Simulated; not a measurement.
# Ti4F6O4, PBE +U: a self-consistent calculation at fixed positions

Program: an electronic-structure code (development build), plane waves with its own PAW datasets. The cell is a known structure type with other elements put in, at an estimated volume. It was generated, and needn't be a real material.

## Input

Lengths are in Å, energies in eV and positions fractional. Keys for the starting density, mixing and convergence are left out.

```yaml
crystal:
  lattice:
    - [5.13376855, 0.0, 0.0]
    - [-0.03276083, 5.65427281, 0.0]
    - [-2.32752821, -2.20006342, 6.03340537]
  atoms:
    - { symbol: Ti, position: [0.58, 0.68111, 0.67621], spin: 1.0 }
    - { symbol: Ti, position: [0.42, 0.31889, 0.32379], spin: -1.0 }
    - { symbol: Ti, position: [0.92495, 0.807, 0.31351], spin: 1.0 }
    - { symbol: Ti, position: [0.07505, 0.193, 0.68649], spin: -1.0 }
    - { symbol: F, position: [0.8866, 0.7472, 0.992], spin: 0.0 }
    - { symbol: F, position: [0.1134, 0.2528, 0.008], spin: 0.0 }
    - { symbol: F, position: [0.4284, 0.028, 0.7853], spin: 0.0 }
    - { symbol: F, position: [0.5716, 0.972, 0.2147], spin: 0.0 }
    - { symbol: F, position: [0.3357, 0.5294, 0.8037], spin: 0.0 }
    - { symbol: F, position: [0.6643, 0.4706, 0.1963], spin: 0.0 }
    - { symbol: O, position: [0.7617, 0.3583, 0.605], spin: 0.0 }
    - { symbol: O, position: [0.2383, 0.6417, 0.395], spin: 0.0 }
    - { symbol: O, position: [0.8454, 0.8597, 0.5928], spin: 0.0 }
    - { symbol: O, position: [0.1546, 0.1403, 0.4072], spin: 0.0 }
kpoints:
  mp_grid: { grid: [4, 4, 3], shift: [0.5, 0.0, 0.5] }
magnetization:
  spin_polarized: true
scf:
  occupations: { method: fermi_dirac }
hamiltonian:
  pseudopotentials: { kind: paw }
  xc: pbe
  hubbard:
    projectors: all-electron-ortho-atomic
    sites: [{ species: Ti, l: d, u_eff: 5.68 }]
basis:
  ecutwfc: 420
```

## Result

- Free energy: -17118.4597 eV per cell, -1222.7471 eV per atom (its zero depends on the PAW datasets)
- Energy extrapolated to zero smearing: -17118.4597 eV per cell
- Valence electrons: 114
- k-points at the start of the run: 24
- Spin: collinear
- Total spin moment of the cell: about 0.0 μB

Electrons near each atom are the smooth valence density's integral over a sphere (radii in Å: Ti 1.40, F 0.96, O 0.95). The spheres may overlap, only waves up to 11 Å⁻¹ are summed, and the values aren't ionic charges. The spin moments are the program's own, from other spheres that don't overlap.

| Atom | Electrons | Spin moment, μB |
|---|---|---|
| Ti 1 | 11.10 | 0.66 |
| Ti 2 | 11.10 | -0.66 |
| Ti 3 | 11.32 | 0.00 |
| Ti 4 | 11.32 | 0.00 |
| F 5 | 6.72 | 0.00 |
| F 6 | 6.72 | 0.00 |
| F 7 | 6.73 | 0.00 |
| F 8 | 6.73 | 0.00 |
| F 9 | 6.72 | -0.01 |
| F 10 | 6.72 | 0.01 |
| O 11 | 5.77 | 0.00 |
| O 12 | 5.77 | 0.00 |
| O 13 | 5.74 | -0.01 |
| O 14 | 5.74 | 0.01 |

Long-wave Fourier components of the smooth valence density, as its integral over the cell times exp(-iG·r), in electrons:

| h k l | d, Å | Re | Im |
|---|---|---|---|
| 0 0 1 | 6.033 | -14.6 | 0.00 |
| 0 1 0 | 5.312 | -1.49 | 0.00 |
| 0 1 -1 | 4.907 | -1.67 | 0.00 |
| 1 0 0 | 4.786 | -1.37 | 0.00 |
| 1 0 -1 | 4.659 | -3.32 | 0.00 |
| 1 -1 0 | 3.808 | 29.1 | 0.00 |
| 1 1 -1 | 3.772 | -32.9 | 0.00 |
| 0 1 1 | 3.445 | -0.35 | 0.00 |
| 1 1 0 | 3.348 | -9.40 | 0.00 |
| 1 -1 -1 | 3.284 | 12.5 | 0.00 |
| 1 0 1 | 3.225 | 3.51 | 0.00 |
| 1 -1 1 | 3.161 | -21.7 | 0.00 |
| 0 1 -2 | 3.123 | 0.48 | 0.00 |
| 1 0 -2 | 3.109 | -1.31 | 0.00 |

This state isn't known to be the ground state.
